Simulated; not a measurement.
# HgCl, PBE: a self-consistent calculation at fixed positions

Program: an electronic-structure code (development build), plane waves with its own PAW datasets. The system is an isolated atom, molecule or cluster in a periodic box.

## Input

Lengths are in Å, energies in eV and positions fractional. Keys for the starting density, mixing and convergence are left out.

```yaml
crystal:
  lattice:
    - [10.805505, 0.0, 0.0]
    - [0.0, 7.864478, 0.0]
    - [0.0, 0.0, 6.924169]
  atoms:
    - { symbol: Hg, position: [0.217767, 0.102948, 0.856858] }
    - { symbol: Cl, position: [0.998628, 0.22053, 0.007117] }
kpoints:
  mp_grid: { grid: [1, 1, 1], shift: [0.0, 0.0, 0.0] }
magnetization:
  spin_polarized: false
scf:
  occupations: { method: fermi_dirac }
  lower_state_search: "off"
hamiltonian:
  pseudopotentials: { kind: paw }
  xc: pbe
basis:
  ecutwfc: 420
```

## Result

- Free energy: -14892.2073 eV per cell, -7446.1037 eV per atom (its zero depends on the PAW datasets)
- Energy extrapolated to zero smearing: -14892.1318 eV per cell
- Valence electrons: 27
- k-points at the start of the run: 1
- Spin: not polarised

Electrons near each atom are the smooth valence density's integral over a sphere (radii in Å: Hg 1.40, Cl 1.28). The spheres may overlap, only waves up to 11 Å⁻¹ are summed, and the values aren't ionic charges.

| Atom | Electrons |
|---|---|
| Hg 1 | 18.36 |
| Cl 2 | 6.00 |

Long-wave Fourier components of the smooth valence density, as its integral over the cell times exp(-iG·r), in electrons:

| h k l | d, Å | Re | Im |
|---|---|---|---|
| 1 0 0 | 10.806 | 10.7 | -18.5 |
| 0 1 0 | 7.864 | 15.8 | -17.4 |
| 0 0 1 | 6.924 | 17.4 | 13.8 |
| 1 1 0 | 6.359 | -6.43 | -21.9 |
| 1 -1 0 | 6.359 | 14.3 | -5.59 |
| 1 0 1 | 5.830 | 21.3 | -8.04 |
| 1 0 -1 | 5.830 | -5.12 | -13.0 |
| 2 0 0 | 5.403 | -9.76 | -6.59 |
| 0 1 1 | 5.197 | 17.0 | -1.39 |
| 0 1 -1 | 5.197 | 1.69 | -22.2 |
| 1 1 1 | 4.683 | 7.88 | -19.7 |
| 1 1 -1 | 4.683 | -14.5 | -8.79 |
| 1 -1 1 | 4.683 | 17.1 | 8.00 |
| 1 -1 -1 | 4.683 | -0.07 | -10.8 |

This state isn't known to be the ground state.
